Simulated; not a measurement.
# Gd3Ag3Ge3, PBE: a self-consistent calculation at fixed positions

Program: an electronic-structure code (development build), plane waves with its own PAW datasets. The cell matches entry 1509361 of the Crystallography Open Database, at 1.046 times its volume per atom.

## Input

Lengths are in Å, energies in eV and positions fractional. Keys for the starting density, mixing and convergence are left out.

```yaml
crystal:
  lattice:
    - [7.27342859, 0.0, 0.0]
    - [-3.6367143, 6.29897553, 0.0]
    - [0.0, 0.0, 4.29793508]
  atoms:
    - { symbol: Gd, position: [0.41674, 0.0, 0.0] }
    - { symbol: Gd, position: [0.58326, 0.58326, 0.0] }
    - { symbol: Gd, position: [0.0, 0.41674, 0.0] }
    - { symbol: Ag, position: [0.75131, 0.0, 0.5] }
    - { symbol: Ag, position: [0.24869, 0.24869, 0.5] }
    - { symbol: Ag, position: [0.0, 0.75131, 0.5] }
    - { symbol: Ge, position: [0.6667, 0.3333, 0.5] }
    - { symbol: Ge, position: [0.3333, 0.6667, 0.5] }
    - { symbol: Ge, position: [0.0, 0.0, 0.0] }
kpoints:
  mp_grid: { grid: [3, 3, 4], shift: [0.0, 0.0, 0.0] }
magnetization:
  spin_polarized: true
scf:
  occupations: { method: fermi_dirac }
hamiltonian:
  pseudopotentials: { kind: paw }
  xc: pbe
basis:
  ecutwfc: 420
```

## Result

- Free energy: -63659.1394 eV per cell, -7073.2377 eV per atom (its zero depends on the PAW datasets)
- Energy extrapolated to zero smearing: -63659.0865 eV per cell
- Valence electrons: 153
- k-points at the start of the run: 12
- Spin: collinear
- Total spin moment of the cell: about 21.2 μB

Electrons near each atom are the smooth valence density's integral over a sphere (radii in Å: Gd 1.40, Ag 1.40, Ge 1.40). The spheres may overlap, only waves up to 11 Å⁻¹ are summed, and the values aren't ionic charges. The spin moments are the program's own, from other spheres that don't overlap.

| Atom | Electrons | Spin moment, μB |
|---|---|---|
| Gd 1 | 15.69 | 6.96 |
| Gd 2 | 15.69 | 6.96 |
| Gd 3 | 15.69 | 6.96 |
| Ag 4 | 18.04 | -0.01 |
| Ag 5 | 18.04 | -0.01 |
| Ag 6 | 18.04 | -0.01 |
| Ge 7 | 13.06 | -0.04 |
| Ge 8 | 13.06 | -0.04 |
| Ge 9 | 12.96 | -0.03 |

Long-wave Fourier components of the smooth valence density, as its integral over the cell times exp(-iG·r), in electrons:

| h k l | d, Å | Re | Im |
|---|---|---|---|
| 0 1 0 | 6.299 | 6.09 | 0.00 |
| 1 0 0 | 6.299 | 6.09 | 0.00 |
| 1 -1 0 | 6.299 | 6.07 | 0.00 |
| 0 0 1 | 4.298 | -17.8 | 0.00 |
| 1 1 0 | 3.637 | 3.45 | 5.84 |
| 1 -2 0 | 3.637 | 3.45 | 5.84 |
| 2 -1 0 | 3.637 | 3.45 | -5.84 |
| 0 1 1 | 3.550 | -1.73 | 0.00 |
| 0 1 -1 | 3.550 | -1.73 | 0.00 |
| 1 0 1 | 3.550 | -1.73 | 0.00 |
| 1 0 -1 | 3.550 | -1.73 | 0.00 |
| 1 -1 1 | 3.550 | -1.72 | 0.00 |
| 1 -1 -1 | 3.550 | -1.72 | 0.00 |
| 0 2 0 | 3.150 | 8.44 | 0.00 |

This state isn't known to be the ground state.
